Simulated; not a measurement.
# Ho2N2, r2SCAN +U: a self-consistent calculation at fixed positions

Program: an electronic-structure code (development build), plane waves with its own PAW datasets. The cell is a known structure type with other elements put in, at an estimated volume. It was generated, and needn't be a real material.

## Input

Lengths are in Å, energies in eV and positions fractional. Keys for the starting density, mixing and convergence are left out.

```yaml
crystal:
  lattice:
    - [4.826874, 2.413437, 2.413437]
    - [2.413437, 4.826874, 2.413437]
    - [2.413437, 2.413437, 4.826874]
  atoms:
    - { symbol: Ho, position: [0.0, 0.0, 0.0], spin: 4.0 }
    - { symbol: Ho, position: [0.5, 0.5, 0.5], spin: 4.0 }
    - { symbol: "N", position: [0.25, 0.25, 0.25] }
    - { symbol: "N", position: [0.75, 0.75, 0.75] }
kpoints:
  mp_grid: { grid: [6, 6, 6], shift: [0.0, 0.0, 0.0] }
magnetization:
  spin_polarized: true
scf:
  occupations: { method: fermi_dirac }
hamiltonian:
  pseudopotentials: { kind: paw }
  xc: r2scan
  hubbard:
    projectors: all-electron-ortho-atomic
    sites: [{ species: Ho, l: f, u_eff: 3.6 }]
basis:
  ecutwfc: 500
```

## Result

- Free energy: -23441.0747 eV per cell, -5860.2687 eV per atom (its zero depends on the PAW datasets)
- Energy extrapolated to zero smearing: -23441.0730 eV per cell
- Valence electrons: 52
- k-points at the start of the run: 112 (the crystal's symmetry wasn't imposed)
- Spin: collinear
- Total spin moment of the cell: about 8.0 μB

Electrons near each atom are the smooth valence density's integral over a sphere (radii in Å: Ho 1.40, N 1.02). The spheres may overlap, only waves up to 11 Å⁻¹ are summed, and the values aren't ionic charges. The spin moments are the program's own, from other spheres that don't overlap.

| Atom | Electrons | Spin moment, μB |
|---|---|---|
| Ho 1 | 18.97 | 3.98 |
| Ho 2 | 18.97 | 3.98 |
| N 3 | 4.91 | -0.06 |
| N 4 | 4.91 | -0.06 |

Long-wave Fourier components of the smooth valence density, as its integral over the cell times exp(-iG·r), in electrons:

| h k l | d, Å | Re | Im |
|---|---|---|---|
| 0 1 1 | 2.787 | 18.9 | 0.00 |
| 1 0 1 | 2.787 | 18.9 | 0.00 |
| 1 1 0 | 2.787 | 18.9 | 0.00 |
| 2 2 2 | 2.787 | 18.9 | 0.00 |
| 1 1 2 | 2.413 | 28.3 | 0.00 |
| 1 2 1 | 2.413 | 28.3 | 0.00 |
| 2 1 1 | 2.413 | 28.3 | 0.00 |
| 0 1 -1 | 1.707 | 17.6 | 0.00 |
| 1 0 -1 | 1.707 | 17.6 | 0.00 |
| 1 -1 0 | 1.707 | 17.6 | 0.00 |
| 2 3 3 | 1.707 | 17.6 | 0.00 |
| 3 2 3 | 1.707 | 17.6 | 0.00 |
| 3 3 2 | 1.707 | 17.6 | 0.00 |
| 0 0 2 | 1.455 | 9.39 | 0.00 |

This state isn't known to be the ground state. An open f shell has many self-consistent states, and a run often ends in a higher one.
